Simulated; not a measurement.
# Ni2F4, r2SCANh: a self-consistent calculation at fixed positions

Program: an electronic-structure code (development build), plane waves with its own PAW datasets. The cell is a known structure type with other elements put in, then strained and with its atoms displaced. It was generated, and needn't be a real material.

## Input

Lengths are in Å, energies in eV and positions fractional. Keys for the starting density, mixing and convergence are left out.

```yaml
crystal:
  lattice:
    - [4.810569, 0.052068, 0.04245]
    - [0.052068, 4.669589, 0.069379]
    - [0.028767, 0.047017, 3.343512]
  atoms:
    - { symbol: Ni, position: [0.987448, 0.976255, 0.958032], spin: 2.0 }
    - { symbol: Ni, position: [0.481017, 0.513407, 0.495795], spin: -2.0 }
    - { symbol: F, position: [0.329426, 0.27847, 0.9602], spin: 0.0 }
    - { symbol: F, position: [0.171598, 0.85615, 0.521772], spin: 0.0 }
    - { symbol: F, position: [0.70794, 0.6686, 0.908365], spin: 0.0 }
    - { symbol: F, position: [0.753382, 0.187989, 0.493721], spin: 0.0 }
kpoints:
  mp_grid: { grid: [2, 2, 3], shift: [0, 0, 0] }
magnetization:
  spin_polarized: true
scf:
  occupations: { method: fermi_dirac }
hamiltonian:
  pseudopotentials: { kind: paw }
  xc: r2scanh
basis:
  ecutwfc: 500
```

## Result

The hybrid ran on the mesh above. Its free energy and density were then corrected to a 4×4×5 mesh, by adding the change that an r2SCAN run showed between the two meshes.

- Free energy: -14928.2815 eV per cell, -2488.0469 eV per atom (its zero depends on the PAW datasets)
- Valence electrons: 64
- k-points at the start of the run: 8
- Spin: collinear
- Total spin moment of the cell: about 0.0 μB

Electrons near each atom are the smooth valence density's integral over a sphere (radii in Å: Ni 1.38, F 0.96). The spheres may overlap, only waves up to 11 Å⁻¹ are summed, and the values aren't ionic charges. The spin moments are the program's own, from other spheres that don't overlap.

| Atom | Electrons | Spin moment, μB |
|---|---|---|
| Ni 1 | 17.40 | 1.68 |
| Ni 2 | 17.18 | -1.73 |
| F 3 | 6.73 | -0.03 |
| F 4 | 6.80 | 0.04 |
| F 5 | 6.76 | -0.02 |
| F 6 | 6.73 | 0.01 |

Long-wave Fourier components of the smooth valence density, as its integral over the cell times exp(-iG·r), in electrons:

| h k l | d, Å | Re | Im |
|---|---|---|---|
| 1 0 0 | 4.809 | -1.55 | 0.74 |
| 0 1 0 | 4.667 | 2.01 | 1.91 |
| 1 1 0 | 3.386 | 30.1 | 4.34 |
| 0 0 1 | 3.342 | -1.54 | 8.50 |
| 1 -1 0 | 3.314 | 30.9 | -4.40 |
| 1 0 1 | 2.767 | 17.9 | 4.28 |
| 0 1 1 | 2.755 | 14.3 | 2.75 |
| 1 0 -1 | 2.723 | 19.9 | -1.01 |
| 0 1 -1 | 2.681 | 19.0 | -1.99 |
| 1 1 1 | 2.418 | -15.8 | 1.83 |
| 2 0 0 | 2.405 | 9.36 | 2.52 |
| 1 -1 -1 | 2.363 | 12.2 | -9.46 |
| 1 -1 1 | 2.343 | 15.9 | 3.07 |
| 1 1 -1 | 2.341 | -16.4 | 0.96 |

This state isn't known to be the ground state.
